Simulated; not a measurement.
# Gd2Ir4, a composed functional: a self-consistent calculation at fixed positions

Program: an electronic-structure code (development build), plane waves with its own PAW datasets. The cell matches entry 2310173 of the Crystallography Open Database, at 1.018 times its volume per atom.

## Input

Lengths are in Å, energies in eV and positions fractional. Keys for the starting density, mixing and convergence are left out.

```yaml
crystal:
  lattice:
    - [0.0, 3.798194, 3.798194]
    - [3.798194, 0.0, 3.798194]
    - [3.798194, 3.798194, 0.0]
  atoms:
    - { symbol: Gd, position: [0.0, 0.0, 0.0] }
    - { symbol: Gd, position: [0.25, 0.25, 0.25] }
    - { symbol: Ir, position: [0.625, 0.625, 0.625] }
    - { symbol: Ir, position: [0.125, 0.625, 0.625] }
    - { symbol: Ir, position: [0.625, 0.625, 0.125] }
    - { symbol: Ir, position: [0.625, 0.125, 0.625] }
kpoints:
  mp_grid: { grid: [3, 3, 3], shift: [0, 0, 0] }
magnetization:
  spin_polarized: false
scf:
  occupations: { method: fermi_dirac }
hamiltonian:
  pseudopotentials: { kind: paw }
  xc:
    exchange: pbe
    correlation: pbe
    exx: { coeff: 0.358, omega: 0.147 }
basis:
  ecutwfc: 420
```

## Result

The hybrid ran on the mesh above. Its free energy and density were then corrected to a 4×4×4 mesh, by adding the change that a PBE run showed between the two meshes.

- Free energy: -66405.3086 eV per cell, -11067.5514 eV per atom (its zero depends on the PAW datasets)
- Valence electrons: 104
- Spin: not polarised

Electrons near each atom are the smooth valence density's integral over a sphere (radii in Å: Gd 1.40, Ir 1.40). The spheres may overlap, only waves up to 11 Å⁻¹ are summed, and the values aren't ionic charges.

| Atom | Electrons |
|---|---|
| Gd 1 | 15.98 |
| Gd 2 | 15.98 |
| Ir 3 | 16.12 |
| Ir 4 | 16.12 |
| Ir 5 | 16.12 |
| Ir 6 | 16.12 |

Long-wave Fourier components of the smooth valence density, as its integral over the cell times exp(-iG·r), in electrons:

| h k l | d, Å | Re | Im |
|---|---|---|---|
| 0 0 1 | 4.386 | -4.94 | 4.94 |
| 0 1 0 | 4.386 | -4.93 | 4.93 |
| 1 0 0 | 4.386 | -4.93 | 4.93 |
| 1 1 1 | 4.386 | -4.93 | -4.93 |
| 0 1 -1 | 2.686 | 19.0 | 0.00 |
| 1 0 -1 | 2.686 | 19.0 | 0.00 |
| 1 1 2 | 2.686 | 19.0 | 0.00 |
| 1 2 1 | 2.686 | 19.0 | 0.00 |
| 1 -1 0 | 2.686 | 19.0 | 0.00 |
| 2 1 1 | 2.686 | 19.0 | 0.00 |
| 0 1 2 | 2.290 | 18.2 | 18.2 |
| 0 2 1 | 2.290 | 18.2 | 18.2 |
| 1 0 2 | 2.290 | 18.2 | 18.2 |
| 1 1 -1 | 2.290 | 18.2 | -18.2 |

This state isn't known to be the ground state.
